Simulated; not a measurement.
# Ni4Ta2, revPBE: a self-consistent calculation at fixed positions

Program: an electronic-structure code (development build), plane waves with its own PAW datasets. The cell is strained, with displaced atoms. It was generated, and needn't be a real material.

## Input

Lengths are in Å, energies in eV and positions fractional. Keys for the starting density, mixing and convergence are left out.

```yaml
crystal:
  lattice:
    - [-1.52995, 1.54908, 3.898903]
    - [3.132534, -0.005659, 0.031238]
    - [-0.011319, 6.258618, -0.029372]
  atoms:
    - { symbol: Ni, position: [0.669508, 0.325679, 0.828897], spin: 2.0 }
    - { symbol: Ni, position: [0.683716, 0.338697, 0.33284], spin: 2.0 }
    - { symbol: Ni, position: [0.371515, 0.685975, 0.655792], spin: 2.0 }
    - { symbol: Ni, position: [0.343978, 0.717898, 0.153704], spin: 2.0 }
    - { symbol: Ta, position: [0.98712, 0.999984, 0.01229] }
    - { symbol: Ta, position: [0.975165, 0.003819, 0.503087] }
kpoints:
  mp_grid: { grid: [5, 6, 3], shift: [0.5, 0.5, 0.5] }
magnetization:
  spin_polarized: true
scf:
  occupations: { method: fermi_dirac }
hamiltonian:
  pseudopotentials: { kind: paw }
  xc: revpbe
basis:
  ecutwfc: 420
```

## Result

- Free energy: -43256.9422 eV per cell, -7209.4904 eV per atom (its zero depends on the PAW datasets)
- Energy extrapolated to zero smearing: -43256.8933 eV per cell
- Valence electrons: 98
- k-points at the start of the run: 45
- Spin: collinear, with every site's spin moment under 0.01 μB

Electrons near each atom are the smooth valence density's integral over a sphere (radii in Å: Ni 1.38, Ta 1.40). The spheres may overlap, only waves up to 11 Å⁻¹ are summed, and the values aren't ionic charges.

| Atom | Electrons |
|---|---|
| Ni 1 | 18.13 |
| Ni 2 | 18.23 |
| Ni 3 | 18.04 |
| Ni 4 | 18.09 |
| Ta 5 | 11.39 |
| Ta 6 | 11.42 |

Long-wave Fourier components of the smooth valence density, as the integral over the cell of the density times exp(-iG·r), in electrons:

| h k l | d, Å | Re | Im |
|---|---|---|---|
| 0 0 1 | 5.832 | -0.21 | -0.28 |
| 1 0 1 | 3.994 | -0.23 | -5.73 |
| 1 0 0 | 3.921 | -15.5 | 5.61 |
| 0 1 0 | 2.929 | -8.56 | 2.06 |
| 0 0 2 | 2.916 | -11.4 | -3.44 |
| 1 0 2 | 2.897 | -14.9 | 0.72 |
| 1 -1 0 | 2.889 | -17.3 | 1.29 |
| 1 0 -1 | 2.815 | 1.35 | 1.00 |
| 0 1 1 | 2.760 | 3.10 | -1.03 |
| 1 -1 1 | 2.751 | -4.23 | 1.12 |
| 0 1 -1 | 2.495 | 0.74 | 2.22 |
| 1 -1 -1 | 2.452 | 0.02 | -4.39 |
| 1 -1 2 | 2.217 | 52.6 | 4.21 |
| 0 1 2 | 2.210 | 53.2 | -1.65 |

This state isn't known to be the ground state.
